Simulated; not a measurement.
# H3Ti2HgFe2, PBE: a self-consistent calculation at fixed positions

Program: an electronic-structure code (development build), plane waves with its own PAW datasets. The cell is a crystal's, with a point defect. It was generated, and needn't be a real material.

## Input

Lengths are in Å, energies in eV and positions fractional. Keys for the starting density, mixing and convergence are left out.

```yaml
crystal:
  lattice:
    - [5.052034, -0.022967, -0.116242]
    - [-0.641357, 4.745237, -0.101772]
    - [-0.069997, -0.070552, 3.049297]
  atoms:
    - { symbol: H, position: [0.999247, 0.976282, 0.976533] }
    - { symbol: Ti, position: [0.279134, 0.188249, 0.48613] }
    - { symbol: Ti, position: [0.712764, 0.766891, 0.482345] }
    - { symbol: H, position: [0.528065, 0.987814, 0.990733] }
    - { symbol: H, position: [0.008108, 0.521499, 0.478787] }
    - { symbol: Hg, position: [0.483048, 0.498307, 0.963037] }
    - { symbol: Fe, position: [0.166889, 0.746397, 0.009571] }
    - { symbol: Fe, position: [0.782018, 0.261726, 0.020304] }
kpoints:
  mp_grid: { grid: [4, 4, 6], shift: [0.0, 0.0, 0.0] }
magnetization:
  spin_polarized: false
scf:
  occupations: { method: methfessel_paxton, width: 0.1111 }
  lower_state_search: "off"
hamiltonian:
  pseudopotentials: { kind: paw }
  xc: pbe
basis:
  ecutwfc: 420
```

## Result

- Free energy: -27810.9085 eV per cell, -3476.3636 eV per atom (its zero depends on the PAW datasets)
- Energy extrapolated to zero smearing: -27810.9096 eV per cell
- Valence electrons: 79
- k-points at the start of the run: 52
- Spin: not polarised

Electrons near each atom are the smooth valence density's integral over a sphere (radii in Å: H 0.66, Ti 1.40, Hg 1.40, Fe 1.40). The spheres may overlap, only waves up to 11 Å⁻¹ are summed, and the values aren't ionic charges.

| Atom | Electrons |
|---|---|
| H 1 | 0.76 |
| Ti 2 | 11.64 |
| Ti 3 | 11.77 |
| H 4 | 0.69 |
| H 5 | 0.63 |
| Hg 6 | 20.37 |
| Fe 7 | 16.59 |
| Fe 8 | 16.66 |

Long-wave Fourier components of the smooth valence density, as its integral over the cell times exp(-iG·r), in electrons:

| h k l | d, Å | Re | Im |
|---|---|---|---|
| 1 0 0 | 4.998 | -9.88 | -0.15 |
| 0 1 0 | 4.738 | -12.1 | 0.84 |
| 1 -1 0 | 3.708 | 4.93 | -4.94 |
| 1 1 0 | 3.221 | 18.9 | 2.24 |
| 0 0 1 | 3.044 | 21.3 | -0.71 |
| 1 0 -1 | 2.662 | -2.35 | 3.09 |
| 0 1 -1 | 2.619 | -12.6 | 2.12 |
| 1 0 1 | 2.542 | 0.16 | -2.56 |
| 0 1 1 | 2.507 | -12.9 | -2.79 |
| 2 0 0 | 2.499 | -14.2 | -3.49 |
| 0 2 0 | 2.369 | -18.1 | -1.57 |
| 1 -1 -1 | 2.354 | -18.1 | -4.30 |
| 1 -1 1 | 2.352 | -18.9 | 1.81 |
| 2 -1 0 | 2.350 | -27.6 | -5.79 |

This state isn't known to be the ground state.
